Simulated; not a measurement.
# AuCd, PBE: a self-consistent calculation at fixed positions

Program: an electronic-structure code (development build), plane waves with its own PAW datasets. The cell matches entry 9008803 of the Crystallography Open Database, at 0.988 times its volume per atom.

## Input

Lengths are in Å, energies in eV and positions fractional. Keys for the starting density, mixing and convergence are left out.

```yaml
crystal:
  lattice:
    - [3.32635, 0.0, 0.0]
    - [0.0, 3.32635, 0.0]
    - [0.0, 0.0, 3.32635]
  atoms:
    - { symbol: Au, position: [0.0, 0.0, 0.0] }
    - { symbol: Cd, position: [0.5, 0.5, 0.5] }
kpoints:
  mp_grid: { grid: [5, 5, 5], shift: [0.5, 0.5, 0.5] }
magnetization:
  spin_polarized: false
scf:
  occupations: { method: gaussian, width: 0.2689 }
  lower_state_search: "off"
hamiltonian:
  pseudopotentials: { kind: paw }
  xc: pbe
basis:
  ecutwfc: 420
```

## Result

- Free energy: -21404.0825 eV per cell, -10702.0412 eV per atom (its zero depends on the PAW datasets)
- Energy extrapolated to zero smearing: -21404.0679 eV per cell
- Valence electrons: 39
- k-points at the start of the run: 10
- Spin: not polarised

Electrons near each atom are the smooth valence density's integral over a sphere (radii in Å: Au 1.40, Cd 1.40). The spheres may overlap, only waves up to 11 Å⁻¹ are summed, and the values aren't ionic charges.

| Atom | Electrons |
|---|---|
| Au 1 | 17.84 |
| Cd 2 | 18.81 |

Long-wave Fourier components of the smooth valence density, as its integral over the cell times exp(-iG·r), in electrons:

| h k l | d, Å | Re | Im |
|---|---|---|---|
| 0 0 1 | 3.326 | -1.60 | 0.00 |
| 0 1 0 | 3.326 | -1.60 | 0.00 |
| 1 0 0 | 3.326 | -1.60 | 0.00 |
| 0 1 1 | 2.352 | 20.0 | 0.00 |
| 0 1 -1 | 2.352 | 20.0 | 0.00 |
| 1 0 1 | 2.352 | 20.0 | 0.00 |
| 1 0 -1 | 2.352 | 20.0 | 0.00 |
| 1 1 0 | 2.352 | 20.0 | 0.00 |
| 1 -1 0 | 2.352 | 20.0 | 0.00 |
| 1 1 1 | 1.921 | -2.22 | 0.00 |
| 1 1 -1 | 1.921 | -2.22 | 0.00 |
| 1 -1 1 | 1.921 | -2.22 | 0.00 |
| 1 -1 -1 | 1.921 | -2.22 | 0.00 |
| 0 0 2 | 1.663 | 12.0 | 0.00 |

This state isn't known to be the ground state.
